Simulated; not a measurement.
# Cu2Cr4Se8, r2SCAN: a self-consistent calculation at fixed positions

Program: an electronic-structure code (development build), plane waves with its own PAW datasets. The cell is a slab in vacuum. It was generated, and needn't be a real material.

## Input

Lengths are in Å, energies in eV and positions fractional. Keys for the starting density, mixing and convergence are left out.

```yaml
crystal:
  lattice:
    - [7.474305, 0.0, 0.0]
    - [-0.03746, -7.359662, 0.0]
    - [0.0, 0.0, 16.258887]
  atoms:
    - { symbol: Cu, position: [0.94574, 0.159168, 0.018732] }
    - { symbol: Cu, position: [0.415692, 0.184043, 0.202753] }
    - { symbol: Cr, position: [0.906861, 0.908779, 0.278575] }
    - { symbol: Cr, position: [0.171396, 0.681109, 0.118868] }
    - { symbol: Cr, position: [0.711083, 0.681197, 0.132018] }
    - { symbol: Cr, position: [0.965302, 0.410656, 0.281437] }
    - { symbol: Se, position: [0.916452, 0.44026, 0.13203] }
    - { symbol: Se, position: [0.13574, 0.15263, 0.282746] }
    - { symbol: Se, position: [0.154652, 0.656538, 0.259898] }
    - { symbol: Se, position: [0.417237, 0.41423, 0.134066] }
    - { symbol: Se, position: [0.673044, 0.654104, 0.271667] }
    - { symbol: Se, position: [0.416543, 0.881196, 0.108373] }
    - { symbol: Se, position: [0.922678, 0.921337, 0.122008] }
    - { symbol: Se, position: [0.675921, 0.189936, 0.30247] }
kpoints:
  mp_grid: { grid: [3, 3, 1], shift: [0.5, 0.5, 0.0] }
magnetization:
  spin_polarized: false
scf:
  occupations: { method: fermi_dirac, width: 0.1279 }
  lower_state_search: "off"
hamiltonian:
  pseudopotentials: { kind: paw }
  xc: r2scan
basis:
  ecutwfc: 500
```

## Result

- Free energy: -70612.4397 eV per cell, -5043.7457 eV per atom (its zero depends on the PAW datasets)
- Energy extrapolated to zero smearing: -70611.9230 eV per cell
- Valence electrons: 222
- k-points at the start of the run: 5
- Spin: not polarised

Electrons near each atom are the smooth valence density's integral over a sphere (radii in Å: Cu 1.40, Cr 1.40, Se 1.40). The spheres may overlap, only waves up to 11 Å⁻¹ are summed, and the values aren't ionic charges.

| Atom | Electrons |
|---|---|
| Cu 1 | 18.03 |
| Cu 2 | 18.80 |
| Cr 3 | 13.04 |
| Cr 4 | 13.31 |
| Cr 5 | 13.35 |
| Cr 6 | 13.31 |
| Se 7 | 15.14 |
| Se 8 | 15.12 |
| Se 9 | 15.18 |
| Se 10 | 15.23 |
| Se 11 | 15.01 |
| Se 12 | 15.00 |
| Se 13 | 15.14 |
| Se 14 | 14.88 |

Long-wave Fourier components of the smooth valence density, as its integral over the cell times exp(-iG·r), in electrons:

| h k l | d, Å | Re | Im |
|---|---|---|---|
| 0 0 1 | 16.259 | 71.5 | -173 |
| 0 0 2 | 8.129 | -76.4 | -69.6 |
| 1 0 0 | 7.474 | 32.2 | 10.4 |
| 0 1 0 | 7.360 | 0.92 | -5.52 |
| 1 0 1 | 6.791 | 15.9 | -19.3 |
| 1 0 -1 | 6.791 | 4.62 | 15.0 |
| 0 1 1 | 6.705 | 2.55 | 11.5 |
| 0 1 -1 | 6.705 | 2.63 | -0.97 |
| 1 0 2 | 5.502 | -9.87 | 8.71 |
| 1 0 -2 | 5.502 | 13.0 | -7.67 |
| 0 1 2 | 5.456 | 33.9 | 9.76 |
| 0 1 -2 | 5.456 | -9.07 | -9.28 |
| 0 0 3 | 5.420 | -11.9 | 14.6 |
| 1 -1 0 | 5.258 | 6.72 | -0.12 |

This state isn't known to be the ground state.
